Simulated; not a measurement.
# CoFe, PBE: a self-consistent calculation at fixed positions

Program: an electronic-structure code (development build), plane waves with its own PAW datasets. The cell matches entry 9004229 of the Crystallography Open Database, at 0.976 times its volume per atom.

## Input

Lengths are in Å, energies in eV and positions fractional. Keys for the starting density, mixing and convergence are left out.

```yaml
crystal:
  lattice:
    - [2.834305, 0.0, 0.0]
    - [0.0, 2.834305, 0.0]
    - [0.0, 0.0, 2.834305]
  atoms:
    - { symbol: Co, position: [0.0, 0.0, 0.0] }
    - { symbol: Fe, position: [0.5, 0.5, 0.5] }
kpoints:
  mp_grid: { grid: [6, 6, 6], shift: [0.0, 0.0, 0.0] }
magnetization:
  spin_polarized: false
scf:
  occupations: { method: fermi_dirac }
  lower_state_search: "off"
hamiltonian:
  pseudopotentials: { kind: paw }
  xc: pbe
basis:
  ecutwfc: 420
```

## Result

- Free energy: -9605.7066 eV per cell, -4802.8533 eV per atom (its zero depends on the PAW datasets)
- Energy extrapolated to zero smearing: -9605.5925 eV per cell
- Valence electrons: 33
- k-points at the start of the run: 20
- Spin: not polarised

Electrons near each atom are the smooth valence density's integral over a sphere (radii in Å: Co 1.39, Fe 1.40). The spheres may overlap, only waves up to 11 Å⁻¹ are summed, and the values aren't ionic charges.

| Atom | Electrons |
|---|---|
| Co 1 | 16.86 |
| Fe 2 | 15.94 |

Long-wave Fourier components of the smooth valence density, as its integral over the cell times exp(-iG·r), in electrons:

| h k l | d, Å | Re | Im |
|---|---|---|---|
| 0 0 1 | 2.834 | 1.17 | 0.00 |
| 0 1 0 | 2.834 | 1.17 | 0.00 |
| 1 0 0 | 2.834 | 1.17 | 0.00 |
| 0 1 1 | 2.004 | 17.9 | 0.00 |
| 0 1 -1 | 2.004 | 17.9 | 0.00 |
| 1 0 1 | 2.004 | 17.9 | 0.00 |
| 1 0 -1 | 2.004 | 17.9 | 0.00 |
| 1 1 0 | 2.004 | 17.9 | 0.00 |
| 1 -1 0 | 2.004 | 17.9 | 0.00 |
| 1 1 1 | 1.636 | 1.15 | 0.00 |
| 1 1 -1 | 1.636 | 1.15 | 0.00 |
| 1 -1 1 | 1.636 | 1.15 | 0.00 |
| 1 -1 -1 | 1.636 | 1.15 | 0.00 |
| 0 0 2 | 1.417 | 12.0 | 0.00 |

This state isn't known to be the ground state.
